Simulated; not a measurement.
# Mn4Cl7Ag, PBE: a self-consistent calculation at fixed positions

Program: an electronic-structure code (development build), plane waves with its own PAW datasets. The cell is a crystal's, with a point defect. It was generated, and needn't be a real material.

## Input

Lengths are in Å, energies in eV and positions fractional. Keys for the starting density, mixing and convergence are left out.

```yaml
crystal:
  lattice:
    - [7.059703, -0.021899, 0.012875]
    - [-3.548817, 6.106322, -0.018273]
    - [0.016492, -2.042583, 5.553856]
  atoms:
    - { symbol: Mn, position: [0.990078, 0.003735, 0.97105] }
    - { symbol: Mn, position: [0.974433, 0.490311, 0.971746] }
    - { symbol: Mn, position: [0.513624, 0.012447, 0.014468] }
    - { symbol: Mn, position: [0.474482, 0.450541, 0.988241] }
    - { symbol: Cl, position: [0.103638, 0.20542, 0.737284] }
    - { symbol: Ag, position: [0.149989, 0.755643, 0.746476] }
    - { symbol: Cl, position: [0.609259, 0.232552, 0.73009] }
    - { symbol: Cl, position: [0.642758, 0.780344, 0.777768] }
    - { symbol: Cl, position: [0.386266, 0.248183, 0.191818] }
    - { symbol: Cl, position: [0.3838, 0.777444, 0.224661] }
    - { symbol: Cl, position: [0.887541, 0.235236, 0.218051] }
    - { symbol: Cl, position: [0.876725, 0.749987, 0.242754] }
kpoints:
  mp_grid: { grid: [3, 3, 3], shift: [0.0, 0.5, 0.0] }
magnetization:
  spin_polarized: false
scf:
  occupations: { method: fermi_dirac, width: 0.0475 }
  lower_state_search: "off"
hamiltonian:
  pseudopotentials: { kind: paw }
  xc: pbe
total_charge: -1
basis:
  ecutwfc: 420
```

## Result

- Free energy: -30733.9501 eV per cell, -2561.1625 eV per atom (its zero depends on the PAW datasets)
- Energy extrapolated to zero smearing: -30733.8510 eV per cell
- Valence electrons: 129
- k-points at the start of the run: 14
- Spin: not polarised

Electrons near each atom are the smooth valence density's integral over a sphere (radii in Å: Mn 1.40, Cl 1.28, Ag 1.40). The spheres may overlap, only waves up to 11 Å⁻¹ are summed, and the values aren't ionic charges.

| Atom | Electrons |
|---|---|
| Mn 1 | 14.92 |
| Mn 2 | 14.37 |
| Mn 3 | 14.88 |
| Mn 4 | 14.74 |
| Cl 5 | 6.35 |
| Ag 6 | 18.17 |
| Cl 7 | 6.29 |
| Cl 8 | 6.35 |
| Cl 9 | 6.54 |
| Cl 10 | 6.29 |
| Cl 11 | 6.34 |
| Cl 12 | 6.23 |

Long-wave Fourier components of the smooth valence density, as its integral over the cell times exp(-iG·r), in electrons:

| h k l | d, Å | Re | Im |
|---|---|---|---|
| 1 -1 0 | 6.019 | -9.27 | -8.97 |
| 1 0 0 | 5.995 | 6.33 | -6.80 |
| 0 1 0 | 5.717 | 6.18 | 4.95 |
| 0 0 1 | 5.550 | 56.3 | 15.9 |
| 0 1 -1 | 4.927 | 11.0 | -6.37 |
| 1 -1 1 | 4.520 | 7.35 | -7.42 |
| 1 0 -1 | 4.493 | -10.5 | -9.15 |
| 1 0 1 | 3.752 | 6.53 | 11.7 |
| 1 -1 -1 | 3.748 | -5.33 | 4.85 |
| 2 -1 0 | 3.530 | -8.84 | 3.75 |
| 0 1 1 | 3.431 | -8.47 | -5.43 |
| 1 -2 1 | 3.370 | -6.72 | 7.90 |
| 1 -2 0 | 3.360 | -4.45 | 16.2 |
| 1 1 -1 | 3.350 | 3.71 | -6.27 |

This state isn't known to be the ground state.
